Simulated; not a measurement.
# CaAl2Ge2, a composed functional: a self-consistent calculation at fixed positions

Program: an electronic-structure code (development build), plane waves with its own PAW datasets. The cell is a known structure type with other elements put in, at an estimated volume, with no exact symmetry. It was generated, and needn't be a real material.

## Input

Lengths are in Å, energies in eV and positions fractional. Keys for the starting density, mixing and convergence are left out.

```yaml
crystal:
  lattice:
    - [2.13322241, 3.63339503, -0.01406602]
    - [-2.12306295, 3.6275297, -0.04501586]
    - [0.05354417, -0.05901196, 7.26800069]
  atoms:
    - { symbol: Ca, position: [0.995454, 0.970634, 0.003251] }
    - { symbol: Al, position: [0.304893, 0.371018, 0.63916] }
    - { symbol: Al, position: [0.677354, 0.649947, 0.357929] }
    - { symbol: Ge, position: [0.308504, 0.303825, 0.269667] }
    - { symbol: Ge, position: [0.681486, 0.662772, 0.747137] }
kpoints:
  mp_grid: { grid: [5, 5, 3], shift: [0.5, 0.0, 0.5] }
magnetization:
  spin_polarized: false
scf:
  occupations: { method: fermi_dirac }
  lower_state_search: "off"
hamiltonian:
  pseudopotentials: { kind: paw }
  xc: { exchange: r2scan, correlation: pbesol }
basis:
  ecutwfc: 500
```

## Result

- Free energy: -11528.9477 eV per cell, -2305.7895 eV per atom (its zero depends on the PAW datasets)
- Energy extrapolated to zero smearing: -11528.9461 eV per cell
- Valence electrons: 44
- k-points at the start of the run: 38
- Spin: not polarised

Electrons near each atom are the smooth valence density's integral over a sphere (radii in Å: Ca 1.40, Al 1.40, Ge 1.40). The spheres may overlap, only waves up to 11 Å⁻¹ are summed, and the values aren't ionic charges.

| Atom | Electrons |
|---|---|
| Ca 1 | 8.40 |
| Al 2 | 2.02 |
| Al 3 | 2.02 |
| Ge 4 | 13.25 |
| Ge 5 | 13.21 |

Long-wave Fourier components of the smooth valence density, as its integral over the cell times exp(-iG·r), in electrons:

| h k l | d, Å | Re | Im |
|---|---|---|---|
| 0 0 1 | 7.267 | 4.05 | -0.08 |
| 1 0 0 | 3.676 | -2.74 | -0.12 |
| 0 1 0 | 3.667 | -4.12 | 0.27 |
| 0 0 2 | 3.633 | -15.3 | 1.98 |
| 1 1 0 | 3.630 | -8.85 | -0.60 |
| 0 1 -1 | 3.301 | 24.6 | 4.26 |
| 1 0 1 | 3.286 | -11.1 | 0.53 |
| 1 0 -1 | 3.275 | 24.7 | 1.90 |
| 1 1 -1 | 3.269 | -6.96 | -1.32 |
| 0 1 1 | 3.247 | -10.7 | 0.00 |
| 1 1 1 | 3.227 | 21.3 | 2.47 |
| 0 1 -2 | 2.608 | 10.3 | 2.17 |
| 1 0 2 | 2.590 | 13.7 | -0.76 |
| 1 1 -2 | 2.589 | 17.6 | 4.50 |

This state isn't known to be the ground state.
